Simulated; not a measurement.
# Bi2Tb2, PBEsol with spin-orbit coupling: a self-consistent calculation at fixed positions

Program: an electronic-structure code (development build), plane waves with its own PAW datasets. The cell is a known structure type with other elements put in, at an estimated volume. It was generated, and needn't be a real material.

## Input

Lengths are in Å, energies in eV and positions fractional. Keys for the starting density, mixing and convergence are left out.

```yaml
crystal:
  lattice:
    - [3.206359, 6.412718, 3.206359]
    - [3.206359, 0.0, 3.206359]
    - [-3.206359, 0.0, 3.206359]
  atoms:
    - { symbol: Bi, position: [0.0, 0.0, 0.0] }
    - { symbol: Bi, position: [0.5, 0.0, 0.5] }
    - { symbol: Tb, position: [0.0, 0.5, 0.5], spin: 6, spin_axis: [-0.70711, 0.0, 0.70711] }
    - { symbol: Tb, position: [0.5, 0.5, 0.0], spin: -6, spin_axis: [-0.70711, 0.0, 0.70711] }
kpoints:
  mp_grid: { grid: [3, 5, 4], shift: [0.5, 0.0, 0.0] }
magnetization:
  noncollinear: true
  spin_orbit: true
scf:
  occupations: { method: methfessel_paxton, width: 0.1427 }
hamiltonian:
  pseudopotentials: { kind: paw_fr }
  xc: pbesol
basis:
  ecutwfc: 420
```

## Result

- Free energy: -44265.3409 eV per cell, -11066.3352 eV per atom (its zero depends on the PAW datasets)
- Energy extrapolated to zero smearing: -44265.3346 eV per cell
- Valence electrons: 68
- k-points at the start of the run: 24
- Spin: spinor wavefunctions
- Total spin moment of the cell: about (0.0, 0.0, 0.0) μB

Electrons near each atom are the smooth valence density's integral over a sphere (radii in Å: Bi 1.40, Tb 1.40). The spheres may overlap, only waves up to 11 Å⁻¹ are summed, and the values aren't ionic charges. The spin moments are the program's own, under a smooth weight round each atom that overlaps its neighbours', so an atom can show some of a neighbour's spin and they needn't add up to the total.

| Atom | Electrons | Spin moment (x, y, z), μB |
|---|---|---|
| Bi 1 | 13.08 | 0.00, 0.00, 0.00 |
| Bi 2 | 13.08 | 0.00, 0.00, 0.00 |
| Tb 3 | 16.67 | -3.88, 0.00, 3.88 |
| Tb 4 | 16.67 | 3.88, 0.00, -3.88 |

Long-wave Fourier components of the smooth valence density, as its integral over the cell times exp(-iG·r), in electrons:

| h k l | d, Å | Re | Im |
|---|---|---|---|
| 0 1 0 | 3.702 | -7.05 | 0.00 |
| 1 0 1 | 3.702 | -7.05 | 0.00 |
| 1 0 -1 | 3.702 | -7.05 | 0.00 |
| 2 1 0 | 3.702 | -7.05 | 0.00 |
| 1 1 1 | 3.206 | 41.1 | 0.00 |
| 2 0 0 | 3.206 | 41.1 | 0.00 |
| 1 1 -1 | 3.206 | 41.1 | 0.00 |
| 1 -1 1 | 2.267 | 28.7 | 0.00 |
| 3 1 1 | 2.267 | 28.7 | 0.00 |
| 0 0 2 | 2.267 | 28.7 | 0.00 |
| 1 -1 -1 | 2.267 | 28.7 | 0.00 |
| 2 2 0 | 2.267 | 28.7 | 0.00 |
| 3 1 -1 | 2.267 | 28.7 | 0.00 |
| 0 1 2 | 1.933 | -6.70 | 0.00 |

This state isn't known to be the ground state. An open f shell has many self-consistent states, and a run often ends in a higher one.
